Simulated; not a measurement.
# Cu2P2, r2SCAN: a self-consistent calculation at fixed positions

Program: an electronic-structure code (development build), plane waves with its own PAW datasets. The cell is a known structure type with other elements put in, at an estimated volume. It was generated, and needn't be a real material.

## Input

Lengths are in Å, energies in eV and positions fractional. Keys for the starting density, mixing and convergence are left out.

```yaml
crystal:
  lattice:
    - [2.62979558, 2.62979558, 0.0]
    - [-2.62979558, 2.62979558, 0.0]
    - [0.0, 0.0, 5.25959115]
  atoms:
    - { symbol: Cu, position: [0.0, 0.0, 0.0], spin: 2.0 }
    - { symbol: Cu, position: [0.5, 0.5, 0.5], spin: 2.0 }
    - { symbol: P, position: [0.5, 0.0, 0.25] }
    - { symbol: P, position: [0.0, 0.5, 0.75] }
kpoints:
  mp_grid: { grid: [5, 5, 4], shift: [0.5, 0.5, 0.5] }
magnetization:
  spin_polarized: true
scf:
  occupations: { method: fermi_dirac, width: 0.0343 }
hamiltonian:
  pseudopotentials: { kind: paw }
  xc: r2scan
basis:
  ecutwfc: 500
```

## Result

- Free energy: -14779.7889 eV per cell, -3694.9472 eV per atom (its zero depends on the PAW datasets)
- Energy extrapolated to zero smearing: -14779.7880 eV per cell
- Valence electrons: 48
- k-points at the start of the run: 12
- Spin: collinear, with every site's spin moment under 0.01 μB

Electrons near each atom are the smooth valence density's integral over a sphere (radii in Å: Cu 1.40, P 1.39). The spheres may overlap, only waves up to 11 Å⁻¹ are summed, and the values aren't ionic charges.

| Atom | Electrons |
|---|---|
| Cu 1 | 18.97 |
| Cu 2 | 18.97 |
| P 3 | 4.49 |
| P 4 | 4.49 |

Long-wave Fourier components of the smooth valence density, as its integral over the cell times exp(-iG·r), in electrons:

| h k l | d, Å | Re | Im |
|---|---|---|---|
| 0 1 1 | 3.037 | 29.2 | -3.51 |
| 0 1 -1 | 3.037 | 29.2 | 3.51 |
| 1 0 1 | 3.037 | 29.2 | 3.51 |
| 1 0 -1 | 3.037 | 29.2 | -3.51 |
| 1 1 0 | 2.630 | 24.8 | 0.00 |
| 1 -1 0 | 2.630 | 24.8 | 0.00 |
| 0 0 2 | 2.630 | 24.8 | 0.00 |
| 0 2 0 | 1.859 | 21.6 | 0.00 |
| 2 0 0 | 1.859 | 21.6 | 0.00 |
| 1 1 2 | 1.859 | 21.6 | 0.00 |
| 1 1 -2 | 1.859 | 21.6 | 0.00 |
| 1 -1 2 | 1.859 | 21.6 | 0.00 |
| 1 -1 -2 | 1.859 | 21.6 | 0.00 |
| 1 2 1 | 1.586 | 18.2 | -0.32 |

This state isn't known to be the ground state.
